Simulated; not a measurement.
# H2O4, LDA: a self-consistent calculation at fixed positions

Program: an electronic-structure code (development build), plane waves with its own PAW datasets. The cell is a known structure type with other elements put in, at an estimated volume. It was generated, and needn't be a real material.

## Input

Lengths are in Å, energies in eV and positions fractional. Keys for the starting density, mixing and convergence are left out.

```yaml
crystal:
  lattice:
    - [4.26544, 0.0, 0.0]
    - [0.0, 4.26544, 0.0]
    - [0.0, 0.0, 2.431125]
  atoms:
    - { symbol: H, position: [0.0, 0.0, 0.0] }
    - { symbol: H, position: [0.5, 0.5, 0.5] }
    - { symbol: O, position: [0.3, 0.3, 0.0] }
    - { symbol: O, position: [0.2, 0.8, 0.5] }
    - { symbol: O, position: [0.7, 0.7, 0.0] }
    - { symbol: O, position: [0.8, 0.2, 0.5] }
kpoints:
  mp_grid: { grid: [4, 4, 7], shift: [0.5, 0.5, 0.0] }
magnetization:
  spin_polarized: false
scf:
  occupations: { method: fermi_dirac, width: 0.0648 }
  lower_state_search: "off"
hamiltonian:
  pseudopotentials: { kind: paw }
  xc: lda
basis:
  ecutwfc: 420
```

## Result

- Free energy: -2232.4164 eV per cell, -372.0694 eV per atom (its zero depends on the PAW datasets)
- Energy extrapolated to zero smearing: -2232.3610 eV per cell
- Valence electrons: 26
- k-points at the start of the run: 12
- Spin: not polarised

Electrons near each atom are the smooth valence density's integral over a sphere (radii in Å: H 0.66, O 0.95). The spheres may overlap, only waves up to 11 Å⁻¹ are summed, and the values aren't ionic charges.

| Atom | Electrons |
|---|---|
| H 1 | 0.39 |
| H 2 | 0.39 |
| O 3 | 5.16 |
| O 4 | 5.16 |
| O 5 | 5.16 |
| O 6 | 5.16 |

Long-wave Fourier components of the smooth valence density, as its integral over the cell times exp(-iG·r), in electrons:

| h k l | d, Å | Re | Im |
|---|---|---|---|
| 1 1 0 | 3.016 | 2.47 | 0.00 |
| 1 -1 0 | 3.016 | 2.47 | 0.00 |
| 0 2 0 | 2.133 | -9.40 | 0.00 |
| 2 0 0 | 2.133 | -9.40 | 0.00 |
| 0 1 1 | 2.112 | -3.25 | 0.00 |
| 0 1 -1 | 2.112 | -3.25 | 0.00 |
| 1 0 1 | 2.112 | -3.25 | 0.00 |
| 1 0 -1 | 2.112 | -3.25 | 0.00 |
| 1 2 0 | 1.908 | 5.93 | 0.00 |
| 1 -2 0 | 1.908 | -5.93 | 0.00 |
| 2 1 0 | 1.908 | 5.93 | 0.00 |
| 2 -1 0 | 1.908 | -5.93 | 0.00 |
| 1 1 1 | 1.893 | -9.50 | 0.00 |
| 1 1 -1 | 1.893 | -9.50 | 0.00 |

This state isn't known to be the ground state.
